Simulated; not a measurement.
# O6I2, r2SCAN: a self-consistent calculation at fixed positions

Program: an electronic-structure code (development build), plane waves with its own PAW datasets. The cell is a known structure type with other elements put in, then strained and with its atoms displaced. It was generated, and needn't be a real material.

## Input

Lengths are in Å, energies in eV and positions fractional. Keys for the starting density, mixing and convergence are left out.

```yaml
crystal:
  lattice:
    - [2.463122, -4.608207, 0.050262]
    - [-0.035558, 2.993889, -4.261441]
    - [3.059308, 4.610176, -0.003204]
  atoms:
    - { symbol: O, position: [0.927478, 0.760905, 0.757233] }
    - { symbol: O, position: [0.277024, 0.398894, 0.776616] }
    - { symbol: O, position: [0.591093, 0.124159, 0.700735] }
    - { symbol: O, position: [0.117835, 0.243365, 0.24509] }
    - { symbol: O, position: [0.707199, 0.579481, 0.261955] }
    - { symbol: O, position: [0.398251, 0.839346, 0.277018] }
    - { symbol: I, position: [0.996507, 0.992448, 0.950687] }
    - { symbol: I, position: [0.551457, 0.53151, 0.470793] }
kpoints:
  mp_grid: { grid: [4, 4, 4], shift: [0.5, 0.0, 0.0] }
magnetization:
  spin_polarized: false
scf:
  occupations: { method: fermi_dirac }
  lower_state_search: "off"
hamiltonian:
  pseudopotentials: { kind: paw }
  xc: r2scan
basis:
  ecutwfc: 500
```

## Result

- Free energy: -18448.6374 eV per cell, -2306.0797 eV per atom (its zero depends on the PAW datasets)
- Energy extrapolated to zero smearing: -18448.6120 eV per cell
- Valence electrons: 70
- k-points at the start of the run: 32
- Spin: not polarised

Electrons near each atom are the smooth valence density's integral over a sphere (radii in Å: O 0.95, I 1.40). The spheres may overlap, only waves up to 11 Å⁻¹ are summed, and the values aren't ionic charges.

| Atom | Electrons |
|---|---|
| O 1 | 5.85 |
| O 2 | 5.61 |
| O 3 | 5.65 |
| O 4 | 5.56 |
| O 5 | 6.11 |
| O 6 | 5.78 |
| I 7 | 15.47 |
| I 8 | 16.81 |

Long-wave Fourier components of the smooth valence density, as its integral over the cell times exp(-iG·r), in electrons:

| h k l | d, Å | Re | Im |
|---|---|---|---|
| 0 0 1 | 4.638 | -2.01 | 1.14 |
| 1 -1 -1 | 4.316 | -0.90 | 1.61 |
| 1 0 0 | 4.260 | -1.65 | 2.44 |
| 0 1 0 | 4.242 | -1.47 | 3.04 |
| 1 -1 0 | 3.810 | 26.4 | -1.83 |
| 1 0 -1 | 3.754 | 24.5 | -11.4 |
| 0 1 1 | 3.753 | 23.0 | 4.90 |
| 1 -1 -2 | 2.759 | 12.4 | -12.0 |
| 1 0 1 | 2.750 | 18.4 | 1.56 |
| 0 1 -1 | 2.741 | 13.1 | -7.06 |
| 2 -1 -1 | 2.612 | 2.45 | -7.70 |
| 1 -2 -1 | 2.603 | 2.87 | -2.00 |
| 1 1 0 | 2.561 | 8.71 | -3.40 |
| 1 -1 1 | 2.377 | 4.58 | 1.58 |

This state isn't known to be the ground state.
